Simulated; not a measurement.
# O6Te2, a composed functional: a self-consistent calculation at fixed positions

Program: an electronic-structure code (development build), plane waves with its own PAW datasets. The cell matches entry 1535876 of the Crystallography Open Database, at 1.048 times its volume per atom.

## Input

Lengths are in Å, energies in eV and positions fractional. Keys for the starting density, mixing and convergence are left out.

```yaml
crystal:
  lattice:
    - [5.26174048, 0.0, 0.0]
    - [2.91104268, 4.38312124, 0.0]
    - [2.91104268, 1.56121325, 4.09565549]
  atoms:
    - { symbol: O, position: [0.85, 0.65, 0.25] }
    - { symbol: O, position: [0.25, 0.85, 0.65] }
    - { symbol: O, position: [0.65, 0.25, 0.85] }
    - { symbol: O, position: [0.15, 0.35, 0.75] }
    - { symbol: O, position: [0.75, 0.15, 0.35] }
    - { symbol: O, position: [0.35, 0.75, 0.15] }
    - { symbol: Te, position: [0.0, 0.0, 0.0] }
    - { symbol: Te, position: [0.5, 0.5, 0.5] }
kpoints:
  mp_grid: { grid: [5, 5, 5], shift: [0.0, 0.0, 0.0] }
magnetization:
  spin_polarized: false
scf:
  occupations: { method: fermi_dirac }
  lower_state_search: "off"
hamiltonian:
  pseudopotentials: { kind: paw }
  xc: { exchange: { slater: 0.15, pbe: 0.85 }, correlation: vwn5 }
basis:
  ecutwfc: 420
```

## Result

- Free energy: -17439.5998 eV per cell, -2179.9500 eV per atom (its zero depends on the PAW datasets)
- Energy extrapolated to zero smearing: -17439.5998 eV per cell
- Valence electrons: 68
- k-points at the start of the run: 19
- Spin: not polarised

Electrons near each atom are the smooth valence density's integral over a sphere (radii in Å: O 0.95, Te 1.40). The spheres may overlap, only waves up to 11 Å⁻¹ are summed, and the values aren't ionic charges.

| Atom | Electrons |
|---|---|
| O 1 | 5.91 |
| O 2 | 5.91 |
| O 3 | 5.91 |
| O 4 | 5.91 |
| O 5 | 5.91 |
| O 6 | 5.91 |
| Te 7 | 15.61 |
| Te 8 | 15.61 |

Long-wave Fourier components of the smooth valence density, as its integral over the cell times exp(-iG·r), in electrons:

| h k l | d, Å | Re | Im |
|---|---|---|---|
| 0 1 1 | 3.609 | 26.7 | 0.00 |
| 1 0 1 | 3.609 | 26.7 | 0.00 |
| 1 1 0 | 3.609 | 26.7 | 0.00 |
| 1 1 2 | 2.623 | 11.0 | 0.00 |
| 1 2 1 | 2.623 | 11.0 | 0.00 |
| 2 1 1 | 2.623 | 11.0 | 0.00 |
| 0 1 -1 | 2.487 | 5.20 | 0.00 |
| 1 0 -1 | 2.487 | 5.20 | 0.00 |
| 1 -1 0 | 2.487 | 5.20 | 0.00 |
| 2 2 2 | 2.204 | -7.22 | 0.00 |
| 0 1 2 | 2.166 | 14.5 | 0.00 |
| 0 2 1 | 2.166 | -14.5 | 0.00 |
| 1 0 2 | 2.166 | -14.5 | 0.00 |
| 2 0 1 | 2.166 | 14.5 | 0.00 |

This state isn't known to be the ground state.
